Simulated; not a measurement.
# Fe4Yb2Li2, r2SCAN +U: a self-consistent calculation at fixed positions

Program: an electronic-structure code (development build), plane waves with its own PAW datasets. The cell is a known structure type with other elements put in, at an estimated volume. It was generated, and needn't be a real material.

## Input

Lengths are in Å, energies in eV and positions fractional. Keys for the starting density, mixing and convergence are left out.

```yaml
crystal:
  lattice:
    - [3.80596353, 0.0, 0.0]
    - [1.90298177, -7.73522442, 0.0]
    - [0.0, 0.0, -3.87360578]
  atoms:
    - { symbol: Fe, position: [0.459, 0.082, 0.75], spin: 4.0 }
    - { symbol: Fe, position: [0.541, 0.918, 0.25], spin: 4.0 }
    - { symbol: Yb, position: [0.099, 0.802, 0.75], spin: 1.0 }
    - { symbol: Yb, position: [0.901, 0.198, 0.25], spin: 1.0 }
    - { symbol: Fe, position: [0.754, 0.492, 0.75], spin: 4.0 }
    - { symbol: Fe, position: [0.246, 0.508, 0.25], spin: 4.0 }
    - { symbol: Li, position: [0.316, 0.368, 0.75], spin: 0.0 }
    - { symbol: Li, position: [0.684, 0.632, 0.25], spin: 0.0 }
kpoints:
  mp_grid: { grid: [5, 3, 5], shift: [0.5, 0.0, 0.0] }
magnetization:
  spin_polarized: true
scf:
  occupations: { method: fermi_dirac }
hamiltonian:
  pseudopotentials: { kind: paw }
  xc: r2scan
  hubbard:
    projectors: all-electron-ortho-atomic
    sites: [{ species: Yb, l: f, u_eff: 3.04 }]
basis:
  ecutwfc: 500
```

## Result

- Free energy: -45959.3844 eV per cell, -5744.9231 eV per atom (its zero depends on the PAW datasets)
- Energy extrapolated to zero smearing: -45959.2656 eV per cell
- Valence electrons: 118
- k-points at the start of the run: 24
- Spin: collinear
- Total spin moment of the cell: about 10.1 μB

Electrons near each atom are the smooth valence density's integral over a sphere (radii in Å: Fe 1.40, Yb 1.40, Li 1.40). The spheres may overlap, only waves up to 11 Å⁻¹ are summed, and the values aren't ionic charges. The spin moments are the program's own, from other spheres that don't overlap.

| Atom | Electrons | Spin moment, μB |
|---|---|---|
| Fe 1 | 15.82 | 2.50 |
| Fe 2 | 15.82 | 2.50 |
| Yb 3 | 22.14 | 0.41 |
| Yb 4 | 22.14 | 0.41 |
| Fe 5 | 15.65 | 2.58 |
| Fe 6 | 15.65 | 2.58 |
| Li 7 | 4.09 | -0.04 |
| Li 8 | 4.09 | -0.04 |

Long-wave Fourier components of the smooth valence density, as its integral over the cell times exp(-iG·r), in electrons:

| h k l | d, Å | Re | Im |
|---|---|---|---|
| 0 1 0 | 7.735 | 6.75 | 0.00 |
| 0 2 0 | 3.868 | 9.06 | 0.00 |
| 1 0 0 | 3.696 | 4.05 | 0.00 |
| 1 1 0 | 3.696 | 4.05 | 0.00 |
| 0 1 1 | 3.464 | -17.2 | 0.00 |
| 0 1 -1 | 3.464 | 17.2 | 0.00 |
| 1 2 0 | 3.062 | -24.4 | 0.00 |
| 1 -1 0 | 3.062 | -24.4 | 0.00 |
| 0 2 1 | 2.737 | -6.08 | 0.00 |
| 0 2 -1 | 2.737 | 6.08 | 0.00 |
| 1 0 1 | 2.674 | 5.16 | 0.00 |
| 1 0 -1 | 2.674 | -5.16 | 0.00 |
| 1 1 1 | 2.674 | -5.17 | 0.00 |
| 1 1 -1 | 2.674 | 5.17 | 0.00 |

This state isn't known to be the ground state.
